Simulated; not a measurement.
# Ge4Rh8, PBE: a self-consistent calculation at fixed positions

Program: an electronic-structure code (development build), plane waves with its own PAW datasets. The cell is a slab in vacuum. It was generated, and needn't be a real material.

## Input

Lengths are in Å, energies in eV and positions fractional. Keys for the starting density, mixing and convergence are left out.

```yaml
crystal:
  lattice:
    - [9.429819, 0.0, 0.0]
    - [0.029754, -4.044291, 0.0]
    - [0.0, 0.0, 11.536984]
  atoms:
    - { symbol: Ge, position: [0.498139, 0.263286, 0.121889] }
    - { symbol: Ge, position: [0.168737, 0.703054, 0.263426] }
    - { symbol: Ge, position: [0.823547, 0.723545, 0.310113] }
    - { symbol: Ge, position: [0.870291, 0.228764, 0.019733] }
    - { symbol: Rh, position: [0.140481, 0.245796, 0.081208] }
    - { symbol: Rh, position: [0.506783, 0.779661, 0.282695] }
    - { symbol: Rh, position: [0.615191, 0.770732, 0.072817] }
    - { symbol: Rh, position: [0.024634, 0.218216, 0.320237] }
    - { symbol: Rh, position: [0.353987, 0.208556, 0.274087] }
    - { symbol: Rh, position: [0.316189, 0.746641, 0.120017] }
    - { symbol: Rh, position: [0.952463, 0.753545, 0.145765] }
    - { symbol: Rh, position: [0.723521, 0.280368, 0.226101] }
kpoints:
  mp_grid: { grid: [2, 5, 1], shift: [0.5, 0.5, 0.0] }
magnetization:
  spin_polarized: false
scf:
  occupations: { method: fermi_dirac }
  lower_state_search: "off"
hamiltonian:
  pseudopotentials: { kind: paw }
  xc: pbe
basis:
  ecutwfc: 420
```

## Result

- Free energy: -68397.4110 eV per cell, -5699.7843 eV per atom (its zero depends on the PAW datasets)
- Energy extrapolated to zero smearing: -68397.1618 eV per cell
- Valence electrons: 192
- k-points at the start of the run: 5
- Spin: not polarised

Electrons near each atom are the smooth valence density's integral over a sphere (radii in Å: Ge 1.40, Rh 1.40). The spheres may overlap, only waves up to 11 Å⁻¹ are summed, and the values aren't ionic charges.

| Atom | Electrons |
|---|---|
| Ge 1 | 13.65 |
| Ge 2 | 13.47 |
| Ge 3 | 13.27 |
| Ge 4 | 12.71 |
| Rh 5 | 16.07 |
| Rh 6 | 16.37 |
| Rh 7 | 16.22 |
| Rh 8 | 16.09 |
| Rh 9 | 16.60 |
| Rh 10 | 16.54 |
| Rh 11 | 16.42 |
| Rh 12 | 16.37 |

Long-wave Fourier components of the smooth valence density, as its integral over the cell times exp(-iG·r), in electrons:

| h k l | d, Å | Re | Im |
|---|---|---|---|
| 0 0 1 | 11.537 | 57.7 | -140 |
| 1 0 0 | 9.430 | 2.69 | -0.65 |
| 1 0 1 | 7.301 | -8.25 | 4.34 |
| 1 0 -1 | 7.301 | 2.52 | -0.15 |
| 0 0 2 | 5.769 | -46.3 | -41.1 |
| 1 0 2 | 4.921 | 1.32 | 18.3 |
| 1 0 -2 | 4.921 | 12.1 | -4.00 |
| 2 0 0 | 4.715 | 9.36 | 5.40 |
| 2 0 1 | 4.364 | 5.00 | -9.53 |
| 2 0 -1 | 4.364 | -3.90 | 2.96 |
| 0 1 0 | 4.044 | 3.36 | 0.06 |
| 0 0 3 | 3.846 | 18.0 | -0.27 |
| 0 1 1 | 3.817 | 7.15 | -4.41 |
| 0 1 -1 | 3.817 | -4.98 | -2.34 |

This state isn't known to be the ground state.
